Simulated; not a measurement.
# Pt2H8K4, r2SCAN: a self-consistent calculation at fixed positions

Program: an electronic-structure code (development build), plane waves with its own PAW datasets. The cell is strained, with displaced atoms. It was generated, and needn't be a real material.

## Input

Lengths are in Å, energies in eV and positions fractional. Keys for the starting density, mixing and convergence are left out.

```yaml
crystal:
  lattice:
    - [5.4293, 0.034395, 0.014746]
    - [0.034395, 5.401981, -0.031498]
    - [0.021358, -0.045621, 7.952013]
  atoms:
    - { symbol: Pt, position: [0.015625, 0.999084, 0.001747] }
    - { symbol: Pt, position: [0.50709, 0.501818, 0.504051] }
    - { symbol: H, position: [0.194319, 0.211454, 0.998805] }
    - { symbol: H, position: [0.292451, 0.692334, 0.500071] }
    - { symbol: H, position: [0.805926, 0.800799, 0.008056] }
    - { symbol: H, position: [0.686889, 0.311394, 0.503966] }
    - { symbol: H, position: [0.991721, 0.99813, 0.200741] }
    - { symbol: H, position: [0.497805, 0.507922, 0.691028] }
    - { symbol: H, position: [0.495105, 0.498676, 0.310384] }
    - { symbol: H, position: [0.009774, 0.000325, 0.805199] }
    - { symbol: K, position: [0.001953, 0.509723, 0.262073] }
    - { symbol: K, position: [0.996864, 0.49805, 0.747034] }
    - { symbol: K, position: [0.508476, 0.998991, 0.257603] }
    - { symbol: K, position: [0.507641, 0.011455, 0.740568] }
kpoints:
  mp_grid: { grid: [4, 4, 3], shift: [0.5, 0.5, 0.5] }
magnetization:
  spin_polarized: false
scf:
  occupations: { method: fermi_dirac }
  lower_state_search: "off"
hamiltonian:
  pseudopotentials: { kind: paw }
  xc: r2scan
basis:
  ecutwfc: 500
```

## Result

- Free energy: -31376.3132 eV per cell, -2241.1652 eV per atom (its zero depends on the PAW datasets)
- Energy extrapolated to zero smearing: -31376.3132 eV per cell
- Valence electrons: 80
- k-points at the start of the run: 24
- Spin: not polarised

Electrons near each atom are the smooth valence density's integral over a sphere (radii in Å: Pt 1.40, H 0.66, K 1.40). The spheres may overlap, only waves up to 11 Å⁻¹ are summed, and the values aren't ionic charges.

| Atom | Electrons |
|---|---|
| Pt 1 | 17.68 |
| Pt 2 | 17.94 |
| H 3 | 0.81 |
| H 4 | 0.79 |
| H 5 | 0.76 |
| H 6 | 0.93 |
| H 7 | 0.76 |
| H 8 | 0.84 |
| H 9 | 0.80 |
| H 10 | 0.78 |
| K 11 | 7.86 |
| K 12 | 7.86 |
| K 13 | 7.85 |
| K 14 | 7.85 |

Long-wave Fourier components of the smooth valence density, as its integral over the cell times exp(-iG·r), in electrons:

| h k l | d, Å | Re | Im |
|---|---|---|---|
| 0 0 1 | 7.952 | -1.67 | 0.23 |
| 1 0 0 | 5.429 | -0.01 | -0.15 |
| 0 1 0 | 5.401 | -0.19 | 0.19 |
| 1 0 1 | 4.495 | 31.0 | -2.56 |
| 0 1 -1 | 4.492 | 30.0 | 0.47 |
| 1 0 -1 | 4.472 | 31.1 | -1.48 |
| 0 1 1 | 4.444 | 31.8 | -0.73 |
| 0 0 2 | 3.976 | 2.83 | -0.47 |
| 1 1 0 | 3.854 | 5.67 | -0.58 |
| 1 -1 0 | 3.805 | 5.61 | -1.96 |
| 1 1 -1 | 3.474 | -2.33 | -0.78 |
| 1 1 1 | 3.462 | -1.61 | -0.33 |
| 1 -1 1 | 3.448 | 4.21 | -0.61 |
| 1 -1 -1 | 3.416 | 3.61 | -0.78 |

This state isn't known to be the ground state.
